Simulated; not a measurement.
# Te8Cu4Cl4, PBEsol +U: a self-consistent calculation at fixed positions

Program: an electronic-structure code (development build), plane waves with its own PAW datasets. The cell matches entry 2107068 of the Crystallography Open Database, at 0.995 times its volume per atom.

## Input

Lengths are in Å, energies in eV and positions fractional. Keys for the starting density, mixing and convergence are left out.

```yaml
crystal:
  lattice:
    - [8.19300216, 0.0, 0.0]
    - [0.0, 4.92658287, 0.0]
    - [-10.77038866, 0.0, 10.8005072]
  atoms:
    - { symbol: Te, position: [0.2958, 0.2795, 0.3587] }
    - { symbol: Te, position: [0.7042, 0.7795, 0.1413] }
    - { symbol: Te, position: [0.7042, 0.7205, 0.6413] }
    - { symbol: Te, position: [0.2958, 0.2205, 0.8587] }
    - { symbol: Cu, position: [0.3283, 0.6403, 0.2489] }
    - { symbol: Cu, position: [0.6717, 0.1403, 0.2511] }
    - { symbol: Cu, position: [0.6717, 0.3597, 0.7511] }
    - { symbol: Cu, position: [0.3283, 0.8597, 0.7489] }
    - { symbol: Te, position: [0.998, 0.498, 0.3652] }
    - { symbol: Te, position: [0.002, 0.998, 0.1348] }
    - { symbol: Te, position: [0.002, 0.502, 0.6348] }
    - { symbol: Te, position: [0.998, 0.002, 0.8652] }
    - { symbol: Cl, position: [0.3296, 0.3912, 0.1185] }
    - { symbol: Cl, position: [0.6704, 0.8912, 0.3815] }
    - { symbol: Cl, position: [0.6704, 0.6088, 0.8815] }
    - { symbol: Cl, position: [0.3296, 0.1088, 0.6185] }
kpoints:
  mp_grid: { grid: [3, 4, 2], shift: [0.0, 0.0, 0.0] }
magnetization:
  spin_polarized: false
scf:
  occupations: { method: gaussian, width: 0.1075 }
hamiltonian:
  pseudopotentials: { kind: paw }
  xc: pbesol
  hubbard:
    projectors: all-electron-ortho-atomic
    sites: [{ species: Cu, l: d, u_eff: 6.64 }]
basis:
  ecutwfc: 420
```

## Result

- Free energy: -85812.3301 eV per cell, -5363.2706 eV per atom (its zero depends on the PAW datasets)
- Energy extrapolated to zero smearing: -85812.3301 eV per cell
- Valence electrons: 232
- k-points at the start of the run: 12
- Spin: not polarised

Electrons near each atom are the smooth valence density's integral over a sphere (radii in Å: Te 1.40, Cu 1.40, Cl 1.28). The spheres may overlap, only waves up to 11 Å⁻¹ are summed, and the values aren't ionic charges.

| Atom | Electrons |
|---|---|
| Te 1 | 14.07 |
| Te 2 | 14.07 |
| Te 3 | 14.07 |
| Te 4 | 14.07 |
| Cu 5 | 18.60 |
| Cu 6 | 18.60 |
| Cu 7 | 18.60 |
| Cu 8 | 18.60 |
| Te 9 | 14.06 |
| Te 10 | 14.06 |
| Te 11 | 14.06 |
| Te 12 | 14.06 |
| Cl 13 | 6.21 |
| Cl 14 | 6.21 |
| Cl 15 | 6.21 |
| Cl 16 | 6.21 |

Eigenvalues of the Hubbard occupation matrices (for one spin):

- Cu 5 3d: 0.98 0.99 0.99 0.99 0.99
- Cu 6 3d: 0.98 0.99 0.99 0.99 0.99
- Cu 7 3d: 0.98 0.99 0.99 0.99 0.99
- Cu 8 3d: 0.98 0.99 0.99 0.99 0.99

Long-wave Fourier components of the smooth valence density, as its integral over the cell times exp(-iG·r), in electrons:

| h k l | d, Å | Re | Im |
|---|---|---|---|
| 1 0 -2 | 7.269 | -0.89 | 0.00 |
| 1 0 0 | 5.801 | -5.69 | 0.00 |
| 0 0 2 | 5.400 | -84.7 | 0.00 |
| 0 1 1 | 4.482 | 25.5 | 0.00 |
| 0 1 -1 | 4.482 | 25.5 | 0.00 |
| 1 1 -1 | 4.191 | -16.9 | 0.00 |
| 1 -1 -1 | 4.191 | -16.9 | 0.00 |
| 1 1 -2 | 4.078 | -29.8 | 0.00 |
| 1 -1 -2 | 4.078 | 29.8 | 0.00 |
| 2 0 -2 | 3.985 | 46.0 | 0.00 |
| 1 1 0 | 3.755 | -7.95 | 0.00 |
| 1 -1 0 | 3.755 | 7.95 | 0.00 |
| 0 1 2 | 3.640 | 31.7 | 0.00 |
| 0 1 -2 | 3.640 | -31.7 | 0.00 |

This state isn't known to be the ground state.
